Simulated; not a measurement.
# Zn2Al4O8, PBE: a self-consistent calculation at fixed positions

Program: an electronic-structure code (development build), plane waves with its own PAW datasets. The cell is strained, with displaced atoms. It was generated, and needn't be a real material.

## Input

Lengths are in Å, energies in eV and positions fractional. Keys for the starting density, mixing and convergence are left out.

```yaml
crystal:
  lattice:
    - [-0.062848, 4.071314, 4.082761]
    - [3.987462, 0.037434, 3.982478]
    - [4.067721, 4.05129, -0.042824]
  atoms:
    - { symbol: Zn, position: [0.109125, 0.136051, 0.168281] }
    - { symbol: Zn, position: [0.905208, 0.848667, 0.882031] }
    - { symbol: Al, position: [0.504374, 0.485805, 0.51196] }
    - { symbol: Al, position: [0.999621, 0.504438, 0.492495] }
    - { symbol: Al, position: [0.475009, 0.490287, 0.049653] }
    - { symbol: Al, position: [0.512088, 0.972355, 0.486301] }
    - { symbol: O, position: [0.301245, 0.225561, 0.263151] }
    - { symbol: O, position: [0.257892, 0.725533, 0.742869] }
    - { symbol: O, position: [0.289335, 0.267668, 0.685083] }
    - { symbol: O, position: [0.751403, 0.264262, 0.760304] }
    - { symbol: O, position: [0.738272, 0.278875, 0.232362] }
    - { symbol: O, position: [0.748035, 0.732759, 0.721059] }
    - { symbol: O, position: [0.257861, 0.688879, 0.258733] }
    - { symbol: O, position: [0.735133, 0.724971, 0.302421] }
kpoints:
  mp_grid: { grid: [4, 4, 4], shift: [0.5, 0.0, 0.0] }
magnetization:
  spin_polarized: false
scf:
  occupations: { method: fermi_dirac }
  lower_state_search: "off"
hamiltonian:
  pseudopotentials: { kind: paw }
  xc: pbe
basis:
  ecutwfc: 420
```

## Result

- Free energy: -13340.7400 eV per cell, -952.9100 eV per atom (its zero depends on the PAW datasets)
- Energy extrapolated to zero smearing: -13340.7400 eV per cell
- Valence electrons: 84
- k-points at the start of the run: 32
- Spin: not polarised

Electrons near each atom are the smooth valence density's integral over a sphere (radii in Å: Zn 1.40, Al 1.40, O 0.95). The spheres may overlap, only waves up to 11 Å⁻¹ are summed, and the values aren't ionic charges.

| Atom | Electrons |
|---|---|
| Zn 1 | 12.18 |
| Zn 2 | 12.52 |
| Al 3 | 3.79 |
| Al 4 | 3.88 |
| Al 5 | 4.32 |
| Al 6 | 4.05 |
| O 7 | 5.97 |
| O 8 | 5.91 |
| O 9 | 5.83 |
| O 10 | 5.78 |
| O 11 | 5.88 |
| O 12 | 5.82 |
| O 13 | 5.95 |
| O 14 | 5.93 |

Long-wave Fourier components of the smooth valence density, as the integral over the cell of the density times exp(-iG·r), in electrons:

| h k l | d, Å | Re | Im |
|---|---|---|---|
| 1 0 0 | 4.749 | 8.75 | -0.31 |
| 0 0 1 | 4.717 | 4.52 | -2.47 |
| 1 1 1 | 4.652 | -7.13 | 2.56 |
| 0 1 0 | 4.595 | 4.09 | 0.25 |
| 0 1 1 | 4.057 | -4.52 | -0.48 |
| 1 1 0 | 4.052 | 0.72 | 2.25 |
| 1 0 1 | 4.042 | 0.85 | 2.45 |
| 1 0 -1 | 2.919 | 17.1 | 1.47 |
| 2 1 1 | 2.882 | -16.8 | 3.48 |
| 1 1 2 | 2.870 | -16.6 | 4.05 |
| 1 -1 0 | 2.857 | 15.9 | -3.48 |
| 0 1 -1 | 2.841 | 17.2 | 1.44 |
| 1 2 1 | 2.818 | -17.0 | 4.28 |
| 2 1 0 | 2.476 | -1.01 | -0.54 |

This state isn't known to be the ground state.
